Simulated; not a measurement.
# Be3F6, PBE: a self-consistent calculation at fixed positions

Program: an electronic-structure code (development build), plane waves with its own PAW datasets. The cell matches entry 1531931 of the Crystallography Open Database, at 0.973 times its volume per atom.

## Input

Lengths are in Å, energies in eV and positions fractional. Keys for the starting density, mixing and convergence are left out.

```yaml
crystal:
  lattice:
    - [2.427393, 4.204364, 0.0]
    - [-2.427393, 4.204364, 0.0]
    - [0.0, 0.0, 5.330357]
  atoms:
    - { symbol: Be, position: [0.5, 0.5, 0.0] }
    - { symbol: Be, position: [0.5, 0.0, 0.33333] }
    - { symbol: Be, position: [0.0, 0.5, 0.66667] }
    - { symbol: F, position: [0.211, 0.211, 0.5] }
    - { symbol: F, position: [0.789, 0.422, 0.83333] }
    - { symbol: F, position: [0.578, 0.211, 0.16667] }
    - { symbol: F, position: [0.789, 0.789, 0.5] }
    - { symbol: F, position: [0.211, 0.578, 0.83333] }
    - { symbol: F, position: [0.422, 0.789, 0.16667] }
kpoints:
  mp_grid: { grid: [4, 4, 4], shift: [0.0, 0.0, 0.0] }
magnetization:
  spin_polarized: false
scf:
  occupations: { method: fermi_dirac }
  lower_state_search: "off"
hamiltonian:
  pseudopotentials: { kind: paw }
  xc: pbe
basis:
  ecutwfc: 420
```

## Result

- Free energy: -5141.0536 eV per cell, -571.2282 eV per atom (its zero depends on the PAW datasets)
- Energy extrapolated to zero smearing: -5141.0536 eV per cell
- Valence electrons: 48
- k-points at the start of the run: 12
- Spin: not polarised

Electrons near each atom are the smooth valence density's integral over a sphere (radii in Å: Be 1.31, F 0.96). The spheres may overlap, only waves up to 11 Å⁻¹ are summed, and the values aren't ionic charges.

| Atom | Electrons |
|---|---|
| Be 1 | 5.95 |
| Be 2 | 5.95 |
| Be 3 | 5.95 |
| F 4 | 6.84 |
| F 5 | 6.84 |
| F 6 | 6.84 |
| F 7 | 6.84 |
| F 8 | 6.84 |
| F 9 | 6.84 |

Long-wave Fourier components of the smooth valence density, as its integral over the cell times exp(-iG·r), in electrons:

| h k l | d, Å | Re | Im |
|---|---|---|---|
| 0 1 0 | 4.204 | -5.77 | 0.00 |
| 1 0 0 | 4.204 | -5.77 | 0.00 |
| 1 1 0 | 4.204 | -5.77 | 0.00 |
| 0 1 1 | 3.301 | -7.03 | -12.2 |
| 0 1 -1 | 3.301 | -7.03 | 12.2 |
| 1 0 1 | 3.301 | -7.03 | 12.2 |
| 1 0 -1 | 3.301 | -7.03 | -12.2 |
| 1 1 1 | 3.301 | 14.1 | 0.00 |
| 1 1 -1 | 3.301 | 14.1 | 0.00 |
| 1 2 0 | 2.427 | -3.42 | 0.00 |
| 2 1 0 | 2.427 | -3.42 | 0.00 |
| 1 -1 0 | 2.427 | -3.42 | 0.00 |
| 0 1 2 | 2.251 | 4.93 | -8.55 |
| 0 1 -2 | 2.251 | 4.93 | 8.55 |

This state isn't known to be the ground state.
